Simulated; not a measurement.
# Ni2SnMn, a composed functional: a self-consistent calculation at fixed positions

Program: an electronic-structure code (development build), plane waves with its own PAW datasets. The cell is strained, with displaced atoms. It was generated, and needn't be a real material.

## Input

Lengths are in Å, energies in eV and positions fractional. Keys for the starting density, mixing and convergence are left out.

```yaml
crystal:
  lattice:
    - [-0.073144, 2.917707, 3.012073]
    - [2.978987, -0.071778, 3.010707]
    - [2.95136, 2.888714, -0.044151]
  atoms:
    - { symbol: Ni, position: [0.201277, 0.26167, 0.308629] }
    - { symbol: Ni, position: [0.679068, 0.846598, 0.77179] }
    - { symbol: Sn, position: [0.423949, 0.524158, 0.489551] }
    - { symbol: Mn, position: [0.02509, 0.998849, 0.956] }
kpoints:
  mp_grid: { grid: [5, 5, 5], shift: [0.0, 0.5, 0.0] }
magnetization:
  spin_polarized: false
scf:
  occupations: { method: fermi_dirac }
  lower_state_search: "off"
hamiltonian:
  pseudopotentials: { kind: paw }
  xc: { exchange: slater, correlation: lyp }
basis:
  ecutwfc: 420
```

## Result

- Free energy: -21119.7144 eV per cell, -5279.9286 eV per atom (its zero depends on the PAW datasets)
- Energy extrapolated to zero smearing: -21119.5885 eV per cell
- Valence electrons: 65
- k-points at the start of the run: 63
- Spin: not polarised

Electrons near each atom are the smooth valence density's integral over a sphere (radii in Å: Ni 1.38, Sn 1.40, Mn 1.40). The spheres may overlap, only waves up to 11 Å⁻¹ are summed, and the values aren't ionic charges.

| Atom | Electrons |
|---|---|
| Ni 1 | 18.07 |
| Ni 2 | 18.02 |
| Sn 3 | 12.70 |
| Mn 4 | 14.75 |

Long-wave Fourier components of the smooth valence density, as its integral over the cell times exp(-iG·r), in electrons:

| h k l | d, Å | Re | Im |
|---|---|---|---|
| 1 0 0 | 3.493 | 1.13 | -6.79 |
| 0 1 0 | 3.492 | 9.49 | -1.09 |
| 0 0 1 | 3.447 | -1.50 | 3.33 |
| 1 1 1 | 3.380 | 0.50 | -1.52 |
| 1 1 0 | 3.033 | -8.70 | 0.11 |
| 0 1 1 | 3.000 | -4.22 | 17.4 |
| 1 0 1 | 2.938 | -9.27 | 2.11 |
| 1 0 -1 | 2.150 | 30.3 | 11.9 |
| 1 -1 0 | 2.136 | 28.0 | 15.6 |
| 0 1 -1 | 2.126 | 33.4 | -5.08 |
| 1 2 1 | 2.117 | 30.6 | -8.50 |
| 2 1 1 | 2.095 | 32.7 | 7.37 |
| 1 1 2 | 2.064 | 31.0 | -4.32 |
| 1 1 -1 | 1.831 | 7.46 | -2.33 |

This state isn't known to be the ground state.
